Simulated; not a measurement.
# S4Ni6Bi4, a composed functional: a self-consistent calculation at fixed positions

Program: an electronic-structure code (development build), plane waves with its own PAW datasets. The cell is a known structure type with other elements put in, then strained and with its atoms displaced. It was generated, and needn't be a real material.

## Input

Lengths are in Å, energies in eV and positions fractional. Keys for the starting density, mixing and convergence are left out.

```yaml
crystal:
  lattice:
    - [5.616697, 4.093085, 0.02742]
    - [5.562297, -4.018514, 0.054095]
    - [-0.132852, -4.036994, -5.780024]
  atoms:
    - { symbol: S, position: [0.488528, 0.74251, 0.183586] }
    - { symbol: S, position: [0.071521, 0.683737, 0.818975] }
    - { symbol: S, position: [0.495703, 0.247561, 0.808801] }
    - { symbol: S, position: [0.940824, 0.314003, 0.198141] }
    - { symbol: Ni, position: [0.003973, 0.990286, 0.509079] }
    - { symbol: Ni, position: [0.49909, 0.494744, 0.496239] }
    - { symbol: Bi, position: [0.514409, 0.208395, 0.292694] }
    - { symbol: Bi, position: [0.490858, 0.775599, 0.704812] }
    - { symbol: Ni, position: [0.22417, 0.015073, 0.216695] }
    - { symbol: Ni, position: [0.77672, 0.98198, 0.792262] }
    - { symbol: Bi, position: [0.99964, 0.257374, 0.74821] }
    - { symbol: Bi, position: [0.015418, 0.747598, 0.25743] }
    - { symbol: Ni, position: [0.773999, 0.723595, 0.503198] }
    - { symbol: Ni, position: [0.22174, 0.280887, 0.495992] }
kpoints:
  mp_grid: { grid: [3, 3, 3], shift: [0.0, 0.0, 0.5] }
magnetization:
  spin_polarized: false
scf:
  occupations: { method: fermi_dirac, width: 0.1028 }
  lower_state_search: "off"
hamiltonian:
  pseudopotentials: { kind: paw }
  xc:
    exchange: { pbe: { weight: 1.0, kappa: 1.171, mu: 0.1337 } }
    correlation: lyp
basis:
  ecutwfc: 420
```

## Result

- Free energy: -87313.4129 eV per cell, -6236.6724 eV per atom (its zero depends on the PAW datasets)
- Energy extrapolated to zero smearing: -87313.3101 eV per cell
- Valence electrons: 192
- k-points at the start of the run: 14
- Spin: not polarised

Electrons near each atom are the smooth valence density's integral over a sphere (radii in Å: S 1.32, Ni 1.38, Bi 1.40). The spheres may overlap, only waves up to 11 Å⁻¹ are summed, and the values aren't ionic charges.

| Atom | Electrons |
|---|---|
| S 1 | 5.30 |
| S 2 | 5.33 |
| S 3 | 5.35 |
| S 4 | 5.36 |
| Ni 5 | 17.67 |
| Ni 6 | 17.73 |
| Bi 7 | 12.78 |
| Bi 8 | 12.77 |
| Ni 9 | 17.78 |
| Ni 10 | 17.73 |
| Bi 11 | 12.81 |
| Bi 12 | 12.85 |
| Ni 13 | 17.73 |
| Ni 14 | 17.90 |

Long-wave Fourier components of the smooth valence density, as its integral over the cell times exp(-iG·r), in electrons:

| h k l | d, Å | Re | Im |
|---|---|---|---|
| 0 0 1 | 5.792 | -58.5 | 0.09 |
| 1 0 -1 | 5.763 | 29.9 | -0.26 |
| 0 1 0 | 5.734 | 27.3 | 1.10 |
| 1 0 0 | 5.715 | 10.1 | -2.00 |
| 0 1 1 | 5.635 | 8.84 | -0.57 |
| 1 1 0 | 5.587 | -0.48 | 1.15 |
| 1 1 -1 | 4.074 | 5.24 | 0.28 |
| 1 -1 -1 | 4.056 | -2.22 | -0.83 |
| 1 1 1 | 3.971 | -2.73 | -0.85 |
| 0 1 -1 | 3.353 | 12.1 | -0.45 |
| 1 0 -2 | 3.348 | 8.81 | 1.69 |
| 1 -1 0 | 3.333 | 52.1 | -0.39 |
| 1 0 1 | 3.320 | -25.0 | 1.77 |
| 1 -1 -2 | 3.312 | 53.3 | 0.76 |

This state isn't known to be the ground state.
